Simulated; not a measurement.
# N8Si6, a composed functional: a self-consistent calculation at fixed positions

Program: an electronic-structure code (development build), plane waves with its own PAW datasets. The cell is a slab in vacuum. It was generated, and needn't be a real material.

## Input

Lengths are in Å, energies in eV and positions fractional. Keys for the starting density, mixing and convergence are left out.

```yaml
crystal:
  lattice:
    - [2.851585, 0.0, 0.0]
    - [0.089987, 7.356211, 0.0]
    - [0.0, 0.0, 14.031088]
  atoms:
    - { symbol: "N", position: [0.246325, 0.4432, 0.207381] }
    - { symbol: "N", position: [0.747857, 0.944918, 0.361792] }
    - { symbol: "N", position: [0.259002, 0.631047, 0.372186] }
    - { symbol: "N", position: [0.772506, 0.265624, 0.074743] }
    - { symbol: "N", position: [0.24305, 0.078769, 0.205026] }
    - { symbol: "N", position: [0.749725, 0.752918, 0.192388] }
    - { symbol: "N", position: [0.235303, 0.619664, 0.036378] }
    - { symbol: "N", position: [0.758675, 0.312259, 0.356128] }
    - { symbol: Si, position: [0.257919, 0.426305, 0.313373] }
    - { symbol: Si, position: [0.74628, 0.755306, 0.406479] }
    - { symbol: Si, position: [0.258342, 0.271522, 0.143605] }
    - { symbol: Si, position: [0.765686, 0.972004, 0.253681] }
    - { symbol: Si, position: [0.255452, 0.623706, 0.160049] }
    - { symbol: Si, position: [0.748574, 0.107374, 0.424363] }
kpoints:
  mp_grid: { grid: [6, 3, 1], shift: [0.5, 0.5, 0.0] }
magnetization:
  spin_polarized: false
scf:
  occupations: { method: fermi_dirac, width: 0.0348 }
  lower_state_search: "off"
hamiltonian:
  pseudopotentials: { kind: paw }
  xc: { exchange: r2scan, correlation: pbe }
basis:
  ecutwfc: 500
```

## Result

- Free energy: -6911.5650 eV per cell, -493.6832 eV per atom (its zero depends on the PAW datasets)
- Energy extrapolated to zero smearing: -6911.5476 eV per cell
- Valence electrons: 64
- k-points at the start of the run: 9
- Spin: not polarised

Electrons near each atom are the smooth valence density's integral over a sphere (radii in Å: N 1.02, Si 1.40). The spheres may overlap, only waves up to 11 Å⁻¹ are summed, and the values aren't ionic charges.

| Atom | Electrons |
|---|---|
| N 1 | 6.01 |
| N 2 | 5.98 |
| N 3 | 5.35 |
| N 4 | 4.98 |
| N 5 | 5.41 |
| N 6 | 5.26 |
| N 7 | 4.46 |
| N 8 | 5.33 |
| Si 9 | 6.54 |
| Si 10 | 5.50 |
| Si 11 | 6.72 |
| Si 12 | 6.06 |
| Si 13 | 6.50 |
| Si 14 | 5.06 |

Long-wave Fourier components of the smooth valence density, as its integral over the cell times exp(-iG·r), in electrons:

| h k l | d, Å | Re | Im |
|---|---|---|---|
| 0 0 1 | 14.031 | 0.49 | -45.5 |
| 0 1 0 | 7.356 | -4.45 | -0.67 |
| 0 0 2 | 7.016 | -10.7 | 1.99 |
| 0 1 1 | 6.515 | -6.68 | -0.15 |
| 0 1 -1 | 6.515 | -4.80 | -4.14 |
| 0 1 2 | 5.077 | -4.87 | 3.70 |
| 0 1 -2 | 5.077 | 1.04 | -2.56 |
| 0 0 3 | 4.677 | 2.75 | -8.32 |
| 0 1 3 | 3.947 | -3.35 | 2.81 |
| 0 1 -3 | 3.947 | -1.75 | -1.94 |
| 0 2 0 | 3.678 | -2.73 | -2.99 |
| 0 2 1 | 3.558 | -3.22 | -3.45 |
| 0 2 -1 | 3.558 | -3.94 | -3.56 |
| 0 0 4 | 3.508 | -8.05 | 3.73 |

This state isn't known to be the ground state.
